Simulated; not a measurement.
# TaC3O3, HSE06: a self-consistent calculation at fixed positions

Program: an electronic-structure code (development build), plane waves with its own PAW datasets. The system is an isolated atom, molecule or cluster in a periodic box.

## Input

Lengths are in Å, energies in eV and positions fractional. Keys for the starting density, mixing and convergence are left out.

```yaml
crystal:
  lattice:
    - [14.097569, 0.0, 0.0]
    - [0.0, 15.735905, 0.0]
    - [0.0, 0.0, 14.515246]
  atoms:
    - { symbol: Ta, position: [0.428781959, 0.515455461, 0.527533009] }
    - { symbol: C, position: [0.391913789, 0.61263914, 0.422472827] }
    - { symbol: O, position: [0.372342631, 0.666423626, 0.361628449] }
    - { symbol: C, position: [0.565784891, 0.560965747, 0.600639388] }
    - { symbol: O, position: [0.627657369, 0.580521859, 0.638371551] }
    - { symbol: C, position: [0.457917135, 0.388713625, 0.4554374] }
    - { symbol: O, position: [0.490333932, 0.333576374, 0.416156855] }
kpoints:
  mp_grid: { grid: [1, 1, 1], shift: [0, 0, 0] }
magnetization:
  spin_polarized: true
scf:
  occupations: { method: fermi_dirac }
hamiltonian:
  pseudopotentials: { kind: paw }
  xc: hse06
basis:
  ecutwfc: 420
```

## Result

- Free energy: -12377.2707 eV per cell, -1768.1815 eV per atom (its zero depends on the PAW datasets)
- Energy extrapolated to zero smearing: -12377.2698 eV per cell
- Valence electrons: 43
- k-points at the start of the run: 1
- Spin: collinear
- Total spin moment of the cell: about 1.0 μB

Electrons near each atom are the smooth valence density's integral over a sphere (radii in Å: Ta 1.40, C 1.06, O 0.95). The spheres may overlap, only waves up to 11 Å⁻¹ are summed, and the values aren't ionic charges. The spin moments are the program's own, from other spheres that don't overlap.

| Atom | Electrons | Spin moment, μB |
|---|---|---|
| Ta 1 | 11.04 | 0.51 |
| C 2 | 4.27 | -0.02 |
| O 3 | 5.81 | -0.01 |
| C 4 | 5.16 | -0.01 |
| O 5 | 6.14 | -0.01 |
| C 6 | 4.83 | -0.01 |
| O 7 | 6.02 | -0.01 |

Long-wave Fourier components of the smooth valence density, as its integral over the cell times exp(-iG·r), in electrons:

| h k l | d, Å | Re | Im |
|---|---|---|---|
| 0 1 0 | 15.736 | -33.1 | 5.67 |
| 0 0 1 | 14.515 | -35.4 | -1.68 |
| 1 0 0 | 14.098 | -35.7 | -7.62 |
| 0 1 1 | 10.669 | 26.4 | -4.96 |
| 0 1 -1 | 10.669 | 29.1 | -0.85 |
| 1 1 0 | 10.500 | 29.8 | 2.52 |
| 1 -1 0 | 10.500 | 25.4 | 7.31 |
| 1 0 1 | 10.113 | 21.8 | 8.80 |
| 1 0 -1 | 10.113 | 38.0 | 5.61 |
| 1 1 1 | 8.508 | -17.6 | -8.05 |
| 1 1 -1 | 8.508 | -32.5 | -1.01 |
| 1 -1 1 | 8.508 | -18.3 | 0.54 |
| 1 -1 -1 | 8.508 | -25.4 | -12.3 |
| 0 2 0 | 7.868 | 12.3 | -9.69 |

This state isn't known to be the ground state.
